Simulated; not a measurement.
# Zr4Ca2, PBE: a self-consistent calculation at fixed positions

Program: an electronic-structure code (development build), plane waves with its own PAW datasets. The cell is a known structure type with other elements put in, then strained and with its atoms displaced. It was generated, and needn't be a real material.

## Input

Lengths are in Å, energies in eV and positions fractional. Keys for the starting density, mixing and convergence are left out.

```yaml
crystal:
  lattice:
    - [-0.112558, 4.659499, 4.637979]
    - [4.588596, -0.152524, 4.677945]
    - [4.580528, 4.691397, -0.144456]
  atoms:
    - { symbol: Zr, position: [0.670115, 0.600534, 0.620974] }
    - { symbol: Zr, position: [0.119757, 0.623066, 0.616646] }
    - { symbol: Zr, position: [0.646361, 0.582738, 0.127506] }
    - { symbol: Zr, position: [0.675514, 0.115119, 0.589101] }
    - { symbol: Ca, position: [0.978552, 0.993376, 0.072496] }
    - { symbol: Ca, position: [0.287829, 0.244771, 0.221004] }
kpoints:
  mp_grid: { grid: [4, 3, 4], shift: [0.0, 0.5, 0.5] }
magnetization:
  spin_polarized: false
scf:
  occupations: { method: fermi_dirac }
  lower_state_search: "off"
hamiltonian:
  pseudopotentials: { kind: paw }
  xc: pbe
basis:
  ecutwfc: 420
```

## Result

- Free energy: -20365.6835 eV per cell, -3394.2806 eV per atom (its zero depends on the PAW datasets)
- Energy extrapolated to zero smearing: -20365.4619 eV per cell
- Valence electrons: 68
- k-points at the start of the run: 24
- Spin: not polarised

Electrons near each atom are the smooth valence density's integral over a sphere (radii in Å: Zr 1.40, Ca 1.40). The spheres may overlap, only waves up to 11 Å⁻¹ are summed, and the values aren't ionic charges.

| Atom | Electrons |
|---|---|
| Zr 1 | 9.89 |
| Zr 2 | 9.87 |
| Zr 3 | 9.85 |
| Zr 4 | 9.87 |
| Ca 5 | 8.36 |
| Ca 6 | 8.30 |

Long-wave Fourier components of the smooth valence density, as its integral over the cell times exp(-iG·r), in electrons:

| h k l | d, Å | Re | Im |
|---|---|---|---|
| 0 1 0 | 5.509 | -7.24 | 2.91 |
| 0 0 1 | 5.497 | -6.69 | -0.42 |
| 1 0 0 | 5.451 | -1.47 | 11.1 |
| 1 1 1 | 5.278 | -3.32 | -9.30 |
| 1 0 1 | 4.748 | -2.88 | -1.77 |
| 1 1 0 | 4.727 | 1.90 | 2.70 |
| 0 1 1 | 4.639 | -3.02 | -5.09 |
| 0 1 -1 | 3.417 | 11.9 | 1.82 |
| 1 -1 0 | 3.362 | 11.3 | -4.19 |
| 1 0 -1 | 3.349 | 9.41 | -3.63 |
| 2 1 1 | 3.286 | 12.0 | -3.15 |
| 1 1 2 | 3.275 | 10.3 | -0.89 |
| 1 2 1 | 3.273 | 11.4 | 1.26 |
| 1 -1 1 | 2.902 | 12.0 | -15.4 |

This state isn't known to be the ground state.
